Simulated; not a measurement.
# Se2LuCs, PBE: a self-consistent calculation at fixed positions

Program: an electronic-structure code (development build), plane waves with its own PAW datasets. The cell is a known structure type with other elements put in, then strained and with its atoms displaced. It was generated, and needn't be a real material.

## Input

Lengths are in Å, energies in eV and positions fractional. Keys for the starting density, mixing and convergence are left out.

```yaml
crystal:
  lattice:
    - [4.142909, 0.035102, 0.001754]
    - [-2.041055, 3.586053, -0.007357]
    - [-0.016923, -2.416663, 7.748756]
  atoms:
    - { symbol: Se, position: [0.233688, 0.449253, 0.700166] }
    - { symbol: Se, position: [0.763057, 0.526376, 0.311491] }
    - { symbol: Lu, position: [0.497745, 0.990185, 0.51026] }
    - { symbol: Cs, position: [0.991296, 0.996447, 0.992113] }
kpoints:
  mp_grid: { grid: [5, 5, 3], shift: [0.0, 0.5, 0.5] }
magnetization:
  spin_polarized: false
scf:
  occupations: { method: fermi_dirac }
  lower_state_search: "off"
hamiltonian:
  pseudopotentials: { kind: paw }
  xc: pbe
basis:
  ecutwfc: 420
```

## Result

- Free energy: -31347.7351 eV per cell, -7836.9338 eV per atom (its zero depends on the PAW datasets)
- Energy extrapolated to zero smearing: -31347.7351 eV per cell
- Valence electrons: 66
- k-points at the start of the run: 38
- Spin: not polarised

Electrons near each atom are the smooth valence density's integral over a sphere (radii in Å: Se 1.40, Lu 1.40, Cs 1.40). The spheres may overlap, only waves up to 11 Å⁻¹ are summed, and the values aren't ionic charges.

| Atom | Electrons |
|---|---|
| Se 1 | 15.19 |
| Se 2 | 15.13 |
| Lu 3 | 22.79 |
| Cs 4 | 6.74 |

Long-wave Fourier components of the smooth valence density, as its integral over the cell times exp(-iG·r), in electrons:

| h k l | d, Å | Re | Im |
|---|---|---|---|
| 0 0 1 | 7.744 | -26.1 | 2.22 |
| 0 0 2 | 3.872 | 4.42 | -0.63 |
| 1 0 0 | 3.574 | -12.4 | -0.03 |
| 0 1 -1 | 3.563 | -11.9 | -2.16 |
| 1 -1 0 | 3.523 | -11.0 | 0.78 |
| 1 0 -1 | 3.455 | -0.81 | 0.39 |
| 0 1 0 | 3.438 | -0.84 | -0.55 |
| 1 -1 1 | 3.411 | -1.11 | 0.65 |
| 1 0 1 | 3.070 | 40.6 | -1.08 |
| 0 1 -2 | 3.067 | 39.9 | 6.03 |
| 1 -1 -1 | 3.035 | 39.7 | -0.33 |
| 1 0 -2 | 2.856 | -1.78 | -1.48 |
| 0 1 1 | 2.842 | -2.21 | 0.69 |
| 1 -1 2 | 2.832 | -2.85 | 1.72 |

This state isn't known to be the ground state.
